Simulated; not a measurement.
# I2Ba2H2, r2SCAN: a self-consistent calculation at fixed positions

Program: an electronic-structure code (development build), plane waves with its own PAW datasets. The cell is strained, with displaced atoms. It was generated, and needn't be a real material.

## Input

Lengths are in Å, energies in eV and positions fractional. Keys for the starting density, mixing and convergence are left out.

```yaml
crystal:
  lattice:
    - [4.782369, -0.038935, -0.012435]
    - [-0.038935, 4.815162, -0.006925]
    - [-0.020441, -0.011384, 7.80642]
  atoms:
    - { symbol: I, position: [0.200676, 0.236233, 0.661915] }
    - { symbol: I, position: [0.713472, 0.797607, 0.342136] }
    - { symbol: Ba, position: [0.22247, 0.281784, 0.194453] }
    - { symbol: Ba, position: [0.679264, 0.760811, 0.82817] }
    - { symbol: H, position: [0.789588, 0.286636, 0.949621] }
    - { symbol: H, position: [0.213713, 0.725382, 0.970007] }
kpoints:
  mp_grid: { grid: [4, 4, 3], shift: [0.5, 0.0, 0.0] }
magnetization:
  spin_polarized: false
scf:
  occupations: { method: gaussian, width: 0.0585 }
  lower_state_search: "off"
hamiltonian:
  pseudopotentials: { kind: paw }
  xc: r2scan
basis:
  ecutwfc: 500
```

## Result

- Free energy: -27024.9797 eV per cell, -4504.1633 eV per atom (its zero depends on the PAW datasets)
- Energy extrapolated to zero smearing: -27024.9797 eV per cell
- Valence electrons: 56
- k-points at the start of the run: 24
- Spin: not polarised

Electrons near each atom are the smooth valence density's integral over a sphere (radii in Å: I 1.40, Ba 1.40, H 0.66). The spheres may overlap, only waves up to 11 Å⁻¹ are summed, and the values aren't ionic charges.

| Atom | Electrons |
|---|---|
| I 1 | 15.16 |
| I 2 | 15.16 |
| Ba 3 | 7.29 |
| Ba 4 | 7.33 |
| H 5 | 0.63 |
| H 6 | 0.64 |

Long-wave Fourier components of the smooth valence density, as its integral over the cell times exp(-iG·r), in electrons:

| h k l | d, Å | Re | Im |
|---|---|---|---|
| 0 0 1 | 7.806 | -8.07 | 0.35 |
| 0 1 0 | 4.815 | 4.02 | -0.43 |
| 1 0 0 | 4.782 | -0.04 | -0.22 |
| 0 1 -1 | 4.103 | -14.7 | 1.81 |
| 0 1 1 | 4.093 | 8.28 | -0.16 |
| 1 0 -1 | 4.087 | -12.1 | -2.85 |
| 1 0 1 | 4.068 | 10.6 | 3.03 |
| 0 0 2 | 3.903 | -15.3 | 2.11 |
| 1 -1 0 | 3.421 | 26.5 | 11.7 |
| 1 1 0 | 3.366 | -27.6 | -4.98 |
| 1 -1 -1 | 3.135 | -11.5 | -3.16 |
| 1 -1 1 | 3.131 | -7.22 | -2.53 |
| 1 1 -1 | 3.097 | 4.13 | -0.25 |
| 1 1 1 | 3.084 | 14.7 | 2.38 |

This state isn't known to be the ground state.
